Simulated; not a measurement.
# NaF6P, r2SCAN: a self-consistent calculation at fixed positions

Program: an electronic-structure code (development build), plane waves with its own PAW datasets. The cell is strained, with displaced atoms. It was generated, and needn't be a real material.

## Input

Lengths are in Å, energies in eV and positions fractional. Keys for the starting density, mixing and convergence are left out.

```yaml
crystal:
  lattice:
    - [-0.002748, 3.89602, 3.896558]
    - [3.893103, 3.2e-05, 3.893777]
    - [3.892835, 3.892971, 0.000301]
  atoms:
    - { symbol: Na, position: [0.496382, 0.506786, 0.501199] }
    - { symbol: F, position: [0.799121, 0.217133, 0.189478] }
    - { symbol: F, position: [0.210398, 0.793282, 0.203653] }
    - { symbol: F, position: [0.203415, 0.783922, 0.80378] }
    - { symbol: F, position: [0.801526, 0.208423, 0.803049] }
    - { symbol: F, position: [0.193073, 0.196651, 0.799016] }
    - { symbol: F, position: [0.791082, 0.788746, 0.216008] }
    - { symbol: P, position: [0.01581, 0.990111, 0.995119] }
kpoints:
  mp_grid: { grid: [4, 4, 4], shift: [0.0, 0.0, 0.0] }
magnetization:
  spin_polarized: false
scf:
  occupations: { method: fermi_dirac }
  lower_state_search: "off"
hamiltonian:
  pseudopotentials: { kind: paw }
  xc: r2scan
basis:
  ecutwfc: 500
```

## Result

- Free energy: -7111.9698 eV per cell, -888.9962 eV per atom (its zero depends on the PAW datasets)
- Energy extrapolated to zero smearing: -7111.9698 eV per cell
- Valence electrons: 56
- k-points at the start of the run: 36
- Spin: not polarised

Electrons near each atom are the smooth valence density's integral over a sphere (radii in Å: Na 1.40, F 0.96, P 1.39). The spheres may overlap, only waves up to 11 Å⁻¹ are summed, and the values aren't ionic charges.

| Atom | Electrons |
|---|---|
| Na 1 | 8.29 |
| F 2 | 6.87 |
| F 3 | 6.91 |
| F 4 | 6.92 |
| F 5 | 6.91 |
| F 6 | 6.98 |
| F 7 | 6.85 |
| P 8 | 12.06 |

Long-wave Fourier components of the smooth valence density, as its integral over the cell times exp(-iG·r), in electrons:

| h k l | d, Å | Re | Im |
|---|---|---|---|
| 1 0 0 | 4.500 | 6.25 | -0.28 |
| 1 1 1 | 4.496 | 6.76 | 0.17 |
| 0 1 0 | 4.496 | 4.69 | 0.57 |
| 0 0 1 | 4.496 | 6.70 | -0.07 |
| 1 1 0 | 3.895 | 23.7 | -1.86 |
| 1 0 1 | 3.894 | 23.7 | 0.75 |
| 0 1 1 | 3.894 | 23.5 | -0.69 |
| 2 1 1 | 2.755 | 1.18 | -0.10 |
| 1 0 -1 | 2.755 | 0.93 | -0.75 |
| 1 -1 0 | 2.755 | -0.07 | 0.62 |
| 1 2 1 | 2.753 | 0.19 | -1.99 |
| 0 1 -1 | 2.753 | 0.23 | -1.44 |
| 1 1 2 | 2.753 | 1.15 | 0.27 |
| 2 1 0 | 2.350 | -6.18 | -1.51 |

This state isn't known to be the ground state.
